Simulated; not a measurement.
# F6ZrV, PBE: a self-consistent calculation at fixed positions

Program: an electronic-structure code (development build), plane waves with its own PAW datasets. The cell is strained, with displaced atoms. It was generated, and needn't be a real material.

## Input

Lengths are in Å, energies in eV and positions fractional. Keys for the starting density, mixing and convergence are left out.

```yaml
crystal:
  lattice:
    - [-0.101303, 4.15274, 4.081611]
    - [3.994014, -0.026027, 4.006336]
    - [3.985677, 4.069128, -0.017691]
  atoms:
    - { symbol: F, position: [0.243192, 0.754487, 0.255039] }
    - { symbol: F, position: [0.253699, 0.75137, 0.772024] }
    - { symbol: F, position: [0.774854, 0.224118, 0.749287] }
    - { symbol: F, position: [0.749088, 0.243459, 0.258284] }
    - { symbol: F, position: [0.257354, 0.214263, 0.784359] }
    - { symbol: F, position: [0.753017, 0.749907, 0.270408] }
    - { symbol: Zr, position: [0.970307, 0.996709, 0.017284] }
    - { symbol: V, position: [0.507002, 0.504166, 0.500033] }
kpoints:
  mp_grid: { grid: [4, 4, 4], shift: [0.5, 0.5, 0.0] }
magnetization:
  spin_polarized: false
scf:
  occupations: { method: fermi_dirac }
  lower_state_search: "off"
hamiltonian:
  pseudopotentials: { kind: paw }
  xc: pbe
basis:
  ecutwfc: 420
```

## Result

- Free energy: -11953.9765 eV per cell, -1494.2471 eV per atom (its zero depends on the PAW datasets)
- Energy extrapolated to zero smearing: -11953.7991 eV per cell
- Valence electrons: 67
- k-points at the start of the run: 32
- Spin: not polarised

Electrons near each atom are the smooth valence density's integral over a sphere (radii in Å: F 0.96, Zr 1.40, V 1.40). The spheres may overlap, only waves up to 11 Å⁻¹ are summed, and the values aren't ionic charges.

| Atom | Electrons |
|---|---|
| F 1 | 6.72 |
| F 2 | 6.75 |
| F 3 | 6.77 |
| F 4 | 6.77 |
| F 5 | 6.72 |
| F 6 | 6.81 |
| Zr 7 | 10.78 |
| V 8 | 12.13 |

Long-wave Fourier components of the smooth valence density, as its integral over the cell times exp(-iG·r), in electrons:

| h k l | d, Å | Re | Im |
|---|---|---|---|
| 1 0 0 | 4.802 | -1.23 | 1.79 |
| 0 1 0 | 4.685 | 0.95 | 0.69 |
| 0 0 1 | 4.674 | -1.20 | -1.01 |
| 1 1 1 | 4.645 | -0.48 | 1.27 |
| 1 0 1 | 4.122 | 29.6 | -2.80 |
| 1 1 0 | 4.052 | 29.6 | 0.09 |
| 0 1 1 | 4.039 | 29.5 | -0.01 |
| 1 -1 0 | 2.924 | 3.02 | 0.85 |
| 2 1 1 | 2.910 | 2.74 | 1.64 |
| 1 0 -1 | 2.893 | 2.74 | -1.61 |
| 0 1 -1 | 2.870 | 3.41 | -2.17 |
| 1 1 2 | 2.847 | 2.73 | -1.28 |
| 1 2 1 | 2.829 | 2.91 | 1.10 |
| 2 0 1 | 2.511 | -5.83 | 2.41 |

This state isn't known to be the ground state.
